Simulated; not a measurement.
# N4F12H12Ga3, r2SCAN: a self-consistent calculation at fixed positions

Program: an electronic-structure code (development build), plane waves with its own PAW datasets. The cell is a crystal's, with a point defect. It was generated, and needn't be a real material.

## Input

Lengths are in Å, energies in eV and positions fractional. Keys for the starting density, mixing and convergence are left out.

```yaml
crystal:
  lattice:
    - [-10.558662, 0.088081, -0.078853]
    - [0.044041, -5.511309, -0.011886]
    - [0.013692, 2.766421, 5.097204]
  atoms:
    - { symbol: "N", position: [0.391634, 0.299484, 0.163303] }
    - { symbol: "N", position: [0.899367, 0.337197, 0.162286] }
    - { symbol: "N", position: [0.120992, 0.843546, 0.170272] }
    - { symbol: "N", position: [0.624954, 0.863348, 0.188601] }
    - { symbol: F, position: [0.359076, 0.964965, 0.418913] }
    - { symbol: F, position: [0.861681, 0.974108, 0.387914] }
    - { symbol: F, position: [0.134727, 0.464353, 0.417301] }
    - { symbol: F, position: [0.641198, 0.482094, 0.413442] }
    - { symbol: F, position: [0.24874, 0.418348, 0.82631] }
    - { symbol: F, position: [0.739127, 0.388616, 0.812617] }
    - { symbol: F, position: [0.258089, 0.900045, 0.804909] }
    - { symbol: F, position: [0.757856, 0.883694, 0.805706] }
    - { symbol: H, position: [0.358333, 0.555376, 0.28543] }
    - { symbol: H, position: [0.854448, 0.560883, 0.256911] }
    - { symbol: H, position: [0.133022, 0.722897, 0.27034] }
    - { symbol: H, position: [0.642812, 0.717142, 0.275671] }
    - { symbol: H, position: [0.147968, 0.042744, 0.268477] }
    - { symbol: H, position: [0.655702, 0.077197, 0.287208] }
    - { symbol: H, position: [0.363176, 0.206616, 0.252057] }
    - { symbol: H, position: [0.845882, 0.212506, 0.268684] }
    - { symbol: Ga, position: [0.375891, 0.161001, 0.808264] }
    - { symbol: Ga, position: [0.874827, 0.128677, 0.790537] }
    - { symbol: Ga, position: [0.619789, 0.659696, 0.809572] }
    - { symbol: H, position: [0.469274, 0.364257, 0.230571] }
    - { symbol: H, position: [0.989113, 0.38513, 0.241485] }
    - { symbol: H, position: [0.033092, 0.850722, 0.241286] }
    - { symbol: H, position: [0.544805, 0.859272, 0.243303] }
    - { symbol: F, position: [0.993229, 0.38146, 0.764751] }
    - { symbol: F, position: [0.492853, 0.416185, 0.801941] }
    - { symbol: F, position: [0.996634, 0.905887, 0.782963] }
    - { symbol: F, position: [0.49774, 0.884383, 0.762437] }
kpoints:
  mp_grid: { grid: [2, 4, 4], shift: [0.0, 0.5, 0.5] }
magnetization:
  spin_polarized: false
scf:
  occupations: { method: fermi_dirac, width: 0.0282 }
  lower_state_search: "off"
hamiltonian:
  pseudopotentials: { kind: paw }
  xc: r2scan
basis:
  ecutwfc: 500
```

## Result

- Free energy: -22817.1186 eV per cell, -736.0361 eV per atom (its zero depends on the PAW datasets)
- Energy extrapolated to zero smearing: -22817.0863 eV per cell
- Valence electrons: 155
- k-points at the start of the run: 16
- Spin: not polarised

Electrons near each atom are the smooth valence density's integral over a sphere (radii in Å: N 1.02, F 0.96, H 0.66, Ga 1.40). The spheres may overlap, only waves up to 11 Å⁻¹ are summed, and the values aren't ionic charges.

| Atom | Electrons |
|---|---|
| N 1 | 5.63 |
| N 2 | 5.20 |
| N 3 | 5.20 |
| N 4 | 5.52 |
| F 5 | 6.68 |
| F 6 | 6.68 |
| F 7 | 6.48 |
| F 8 | 6.71 |
| F 9 | 6.58 |
| F 10 | 6.76 |
| F 11 | 6.60 |
| F 12 | 6.81 |
| H 13 | 0.57 |
| H 14 | 0.68 |
| H 15 | 0.83 |
| H 16 | 0.72 |
| H 17 | 0.95 |
| H 18 | 0.82 |
| H 19 | 1.13 |
| H 20 | 0.60 |
| Ga 21 | 13.29 |
| Ga 22 | 13.27 |
| Ga 23 | 12.95 |
| H 24 | 1.23 |
| H 25 | 0.93 |
| H 26 | 0.98 |
| H 27 | 1.21 |
| F 28 | 6.59 |
| F 29 | 6.81 |
| F 30 | 6.68 |
| F 31 | 6.79 |

Long-wave Fourier components of the smooth valence density, as its integral over the cell times exp(-iG·r), in electrons:

| h k l | d, Å | Re | Im |
|---|---|---|---|
| 1 0 0 | 10.557 | -8.94 | 8.59 |
| 2 0 0 | 5.278 | 0.13 | 12.4 |
| 0 0 1 | 5.091 | 11.1 | 42.1 |
| 0 1 -1 | 4.855 | -5.26 | -8.65 |
| 0 1 0 | 4.837 | 8.22 | -7.33 |
| 1 0 -1 | 4.612 | 2.33 | 9.15 |
| 1 0 1 | 4.560 | -9.89 | -6.20 |
| 1 -1 0 | 4.434 | 12.7 | 4.28 |
| 1 -1 1 | 4.424 | 2.13 | 10.1 |
| 1 1 -1 | 4.399 | -9.57 | -1.17 |
| 1 1 0 | 4.363 | -1.22 | -9.53 |
| 2 0 -1 | 3.691 | 11.5 | 2.76 |
| 2 0 1 | 3.638 | -10.9 | 5.42 |
| 2 -1 0 | 3.605 | -34.4 | 32.7 |

This state isn't known to be the ground state.
